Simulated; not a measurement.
# HoSe, PBE: a self-consistent calculation at fixed positions

Program: an electronic-structure code (development build), plane waves with its own PAW datasets. The cell is a known structure type with other elements put in, then strained and with its atoms displaced. It was generated, and needn't be a real material.

## Input

Lengths are in Å, energies in eV and positions fractional. Keys for the starting density, mixing and convergence are left out.

```yaml
crystal:
  lattice:
    - [-0.027168, 2.750153, 2.835104]
    - [2.831886, 0.026889, 2.781047]
    - [2.837821, 2.702032, 0.020954]
  atoms:
    - { symbol: Ho, position: [0.479731, 0.434841, 0.531527] }
    - { symbol: Se, position: [0.010124, 0.999924, 0.978526] }
kpoints:
  mp_grid: { grid: [6, 6, 6], shift: [0.0, 0.0, 0.5] }
magnetization:
  spin_polarized: false
scf:
  occupations: { method: cold, width: 0.0143 }
  lower_state_search: "off"
hamiltonian:
  pseudopotentials: { kind: paw }
  xc: pbe
basis:
  ecutwfc: 420
```

## Result

- Free energy: -16789.1133 eV per cell, -8394.5566 eV per atom (its zero depends on the PAW datasets)
- Energy extrapolated to zero smearing: -16789.1136 eV per cell
- Valence electrons: 37
- k-points at the start of the run: 108
- Spin: not polarised

Electrons near each atom are the smooth valence density's integral over a sphere (radii in Å: Ho 1.40, Se 1.40). The spheres may overlap, only waves up to 11 Å⁻¹ are summed, and the values aren't ionic charges.

| Atom | Electrons |
|---|---|
| Ho 1 | 19.17 |
| Se 2 | 15.34 |

Long-wave Fourier components of the smooth valence density, as its integral over the cell times exp(-iG·r), in electrons:

| h k l | d, Å | Re | Im |
|---|---|---|---|
| 1 0 0 | 3.265 | -2.76 | -2.57 |
| 1 1 1 | 3.224 | -2.05 | -3.94 |
| 0 0 1 | 3.189 | -2.64 | 4.34 |
| 0 1 0 | 3.181 | -1.64 | -5.66 |
| 0 1 1 | 2.848 | 23.3 | 4.18 |
| 1 1 0 | 2.797 | 21.5 | 5.95 |
| 1 0 1 | 2.712 | 22.8 | -0.17 |
| 1 0 -1 | 2.007 | 16.6 | 1.48 |
| 1 2 1 | 1.984 | 14.5 | 6.90 |
| 2 1 1 | 1.974 | 15.9 | 4.22 |
| 1 -1 0 | 1.971 | 16.5 | -3.06 |
| 1 1 2 | 1.957 | 16.5 | 2.85 |
| 0 1 -1 | 1.921 | 14.7 | 4.11 |
| 1 -1 -1 | 1.720 | -1.21 | -0.67 |

This state isn't known to be the ground state.
